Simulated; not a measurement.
# V4O10, PBE: a self-consistent calculation at fixed positions

Program: an electronic-structure code (development build), plane waves with its own PAW datasets. The cell is strained, with displaced atoms. It was generated, and needn't be a real material.

## Input

Lengths are in Å, energies in eV and positions fractional. Keys for the starting density, mixing and convergence are left out.

```yaml
crystal:
  lattice:
    - [11.37839799, 0.07455836, -0.03185073]
    - [0.02831831, 4.31311698, -0.0199698]
    - [-0.009849, -0.01625832, 3.45783334]
  atoms:
    - { symbol: V, position: [0.1470491, 0.0872071, 0.00391846] }
    - { symbol: V, position: [0.35180846, 0.89443758, 0.49316769] }
    - { symbol: V, position: [0.85225568, 0.09312653, 0.99665588] }
    - { symbol: V, position: [0.64437983, 0.89180094, 0.4896474] }
    - { symbol: O, position: [0.99674491, 0.07836361, 0.88245999] }
    - { symbol: O, position: [0.49871633, 0.9177608, 0.40771834] }
    - { symbol: O, position: [0.14917582, 0.44301009, 0.91986035] }
    - { symbol: O, position: [0.35647919, 0.55676421, 0.43656359] }
    - { symbol: O, position: [0.84703249, 0.44521204, 0.92088545] }
    - { symbol: O, position: [0.65103953, 0.54787021, 0.42988907] }
    - { symbol: O, position: [0.19688836, 0.01648324, 0.45028598] }
    - { symbol: O, position: [0.2981105, 0.97276371, 0.95897521] }
    - { symbol: O, position: [0.79594058, 0.0382591, 0.43916656] }
    - { symbol: O, position: [0.6990648, 0.97844956, 0.97031497] }
kpoints:
  mp_grid: { grid: [2, 4, 5], shift: [0.0, 0.0, 0.0] }
magnetization:
  spin_polarized: false
scf:
  occupations: { method: fermi_dirac }
  lower_state_search: "off"
hamiltonian:
  pseudopotentials: { kind: paw }
  xc: pbe
basis:
  ecutwfc: 420
```

## Result

- Free energy: -17325.1426 eV per cell, -1237.5102 eV per atom (its zero depends on the PAW datasets)
- Energy extrapolated to zero smearing: -17325.1426 eV per cell
- Valence electrons: 112
- k-points at the start of the run: 22
- Spin: not polarised

Electrons near each atom are the smooth valence density's integral over a sphere (radii in Å: V 1.40, O 0.95). The spheres may overlap, only waves up to 11 Å⁻¹ are summed, and the values aren't ionic charges.

| Atom | Electrons |
|---|---|
| V 1 | 15.34 |
| V 2 | 15.70 |
| V 3 | 15.53 |
| V 4 | 15.46 |
| O 5 | 5.85 |
| O 6 | 5.90 |
| O 7 | 5.75 |
| O 8 | 5.93 |
| O 9 | 5.78 |
| O 10 | 5.87 |
| O 11 | 5.94 |
| O 12 | 5.92 |
| O 13 | 5.91 |
| O 14 | 5.87 |

Long-wave Fourier components of the smooth valence density, as its integral over the cell times exp(-iG·r), in electrons:

| h k l | d, Å | Re | Im |
|---|---|---|---|
| 1 0 0 | 11.377 | -0.33 | 0.26 |
| 2 0 0 | 5.689 | -25.6 | -0.37 |
| 0 1 0 | 4.313 | 42.4 | 1.37 |
| 1 1 0 | 4.050 | 2.16 | -24.3 |
| 1 -1 0 | 4.015 | -0.46 | 23.0 |
| 3 0 0 | 3.792 | -0.40 | -0.61 |
| 2 1 0 | 3.459 | -9.11 | -0.27 |
| 0 0 1 | 3.458 | -0.42 | -0.84 |
| 2 -1 0 | 3.415 | -9.78 | -0.70 |
| 1 0 -1 | 3.313 | 32.4 | -9.39 |
| 1 0 1 | 3.303 | 33.4 | 10.1 |
| 2 0 -1 | 2.962 | -0.45 | -1.18 |
| 2 0 1 | 2.947 | -2.00 | 1.44 |
| 3 1 0 | 2.867 | -1.28 | 21.7 |

This state isn't known to be the ground state.
